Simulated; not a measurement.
# Ag2AsKO4, r2SCAN: a self-consistent calculation at fixed positions

Program: an electronic-structure code (development build), plane waves with its own PAW datasets. The cell is strained, with displaced atoms. It was generated, and needn't be a real material.

## Input

Lengths are in Å, energies in eV and positions fractional. Keys for the starting density, mixing and convergence are left out.

```yaml
crystal:
  lattice:
    - [-2.985006, 3.010723, 3.61157]
    - [3.019074, -3.044428, 3.668066]
    - [2.999575, 3.058997, -3.639667]
  atoms:
    - { symbol: Ag, position: [0.268173, 0.758128, 0.527893] }
    - { symbol: Ag, position: [0.741557, 0.263005, 0.494097] }
    - { symbol: As, position: [0.012837, 0.988355, 0.993035] }
    - { symbol: K, position: [0.484854, 0.518892, 0.999304] }
    - { symbol: O, position: [0.055582, 0.68369, 0.985812] }
    - { symbol: O, position: [0.320318, 0.316112, 0.330155] }
    - { symbol: O, position: [0.69373, 0.03726, 0.014462] }
    - { symbol: O, position: [0.944502, 0.945112, 0.64339] }
kpoints:
  mp_grid: { grid: [4, 4, 4], shift: [0.0, 0.0, 0.0] }
magnetization:
  spin_polarized: false
scf:
  occupations: { method: gaussian, width: 0.2551 }
  lower_state_search: "off"
hamiltonian:
  pseudopotentials: { kind: paw }
  xc: r2scan
basis:
  ecutwfc: 500
```

## Result

- Free energy: -23887.2854 eV per cell, -2985.9107 eV per atom (its zero depends on the PAW datasets)
- Energy extrapolated to zero smearing: -23887.2835 eV per cell
- Valence electrons: 86
- k-points at the start of the run: 36
- Spin: not polarised

Electrons near each atom are the smooth valence density's integral over a sphere (radii in Å: Ag 1.40, As 1.40, K 1.40, O 0.95). The spheres may overlap, only waves up to 11 Å⁻¹ are summed, and the values aren't ionic charges.

| Atom | Electrons |
|---|---|
| Ag 1 | 17.87 |
| Ag 2 | 17.93 |
| As 3 | 15.57 |
| K 4 | 7.84 |
| O 5 | 5.68 |
| O 6 | 5.65 |
| O 7 | 5.61 |
| O 8 | 5.69 |

Long-wave Fourier components of the smooth valence density, as its integral over the cell times exp(-iG·r), in electrons:

| h k l | d, Å | Re | Im |
|---|---|---|---|
| 0 1 -1 | 4.683 | 16.5 | 0.88 |
| 0 1 0 | 4.660 | 10.8 | 2.28 |
| 1 0 0 | 4.640 | 8.66 | -1.32 |
| 1 0 -1 | 4.617 | 10.8 | -4.34 |
| 0 0 1 | 4.284 | -7.56 | 2.14 |
| 1 -1 0 | 4.263 | -8.63 | -1.00 |
| 1 1 -1 | 3.640 | -14.2 | 0.26 |
| 1 -1 1 | 3.035 | 29.7 | -0.71 |
| 1 -1 -1 | 3.009 | 28.8 | 2.81 |
| 0 2 -1 | 2.786 | 37.0 | -14.5 |
| 1 1 0 | 2.774 | 37.4 | 11.9 |
| 1 1 -2 | 2.773 | 37.5 | 11.4 |
| 2 0 -1 | 2.750 | 35.9 | -15.0 |
| 0 1 -2 | 2.547 | -1.86 | 10.4 |

This state isn't known to be the ground state.
